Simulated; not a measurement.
# GeCu2Se4Cd, r2SCAN: a self-consistent calculation at fixed positions

Program: an electronic-structure code (development build), plane waves with its own PAW datasets. The cell is strained, with displaced atoms. It was generated, and needn't be a real material.

## Input

Lengths are in Å, energies in eV and positions fractional. Keys for the starting density, mixing and convergence are left out.

```yaml
crystal:
  lattice:
    - [-0.019506, 5.64398, 0.056785]
    - [5.825937, -0.019506, 0.161423]
    - [2.748014, 2.757641, -5.405465]
  atoms:
    - { symbol: Ge, position: [0.496461, 0.467681, 0.035185] }
    - { symbol: Cu, position: [0.255205, 0.753689, 0.494359] }
    - { symbol: Cu, position: [0.764541, 0.253555, 0.479733] }
    - { symbol: Se, position: [0.440103, 0.416019, 0.720864] }
    - { symbol: Se, position: [0.6088, 0.152821, 0.27737] }
    - { symbol: Se, position: [0.86557, 0.843533, 0.726021] }
    - { symbol: Se, position: [0.153235, 0.623204, 0.237371] }
    - { symbol: Cd, position: [0.991779, 0.00573, 0.018342] }
kpoints:
  mp_grid: { grid: [4, 4, 3], shift: [0.0, 0.5, 0.0] }
magnetization:
  spin_polarized: false
scf:
  occupations: { method: fermi_dirac, width: 0.0226 }
  lower_state_search: "off"
hamiltonian:
  pseudopotentials: { kind: paw }
  xc: r2scan
basis:
  ecutwfc: 500
```

## Result

- Free energy: -47748.2881 eV per cell, -5968.5360 eV per atom (its zero depends on the PAW datasets)
- Energy extrapolated to zero smearing: -47748.2881 eV per cell
- Valence electrons: 136
- k-points at the start of the run: 24
- Spin: not polarised

Electrons near each atom are the smooth valence density's integral over a sphere (radii in Å: Ge 1.40, Cu 1.40, Se 1.40, Cd 1.40). The spheres may overlap, only waves up to 11 Å⁻¹ are summed, and the values aren't ionic charges.

| Atom | Electrons |
|---|---|
| Ge 1 | 13.23 |
| Cu 2 | 18.59 |
| Cu 3 | 18.81 |
| Se 4 | 15.15 |
| Se 5 | 15.48 |
| Se 6 | 15.13 |
| Se 7 | 15.26 |
| Cd 8 | 18.70 |

Long-wave Fourier components of the smooth valence density, as its integral over the cell times exp(-iG·r), in electrons:

| h k l | d, Å | Re | Im |
|---|---|---|---|
| 0 0 1 | 5.507 | -11.4 | -7.47 |
| 0 1 0 | 5.268 | -0.83 | -0.08 |
| 1 0 0 | 5.064 | -0.32 | 3.16 |
| 0 1 1 | 5.030 | -3.76 | -2.29 |
| 1 0 1 | 4.981 | 1.41 | -2.59 |
| 1 -1 0 | 4.067 | -5.57 | -4.12 |
| 1 1 1 | 4.036 | -3.86 | -4.73 |
| 1 1 0 | 3.341 | 61.6 | 43.4 |
| 1 -1 1 | 3.310 | 53.5 | 43.2 |
| 1 -1 -1 | 3.234 | 48.5 | -43.4 |
| 0 1 -1 | 3.187 | 10.4 | 0.44 |
| 1 1 2 | 3.176 | 51.0 | -44.7 |
| 1 0 -1 | 3.106 | 11.0 | -1.46 |
| 1 0 2 | 3.049 | 4.44 | -2.75 |

This state isn't known to be the ground state.
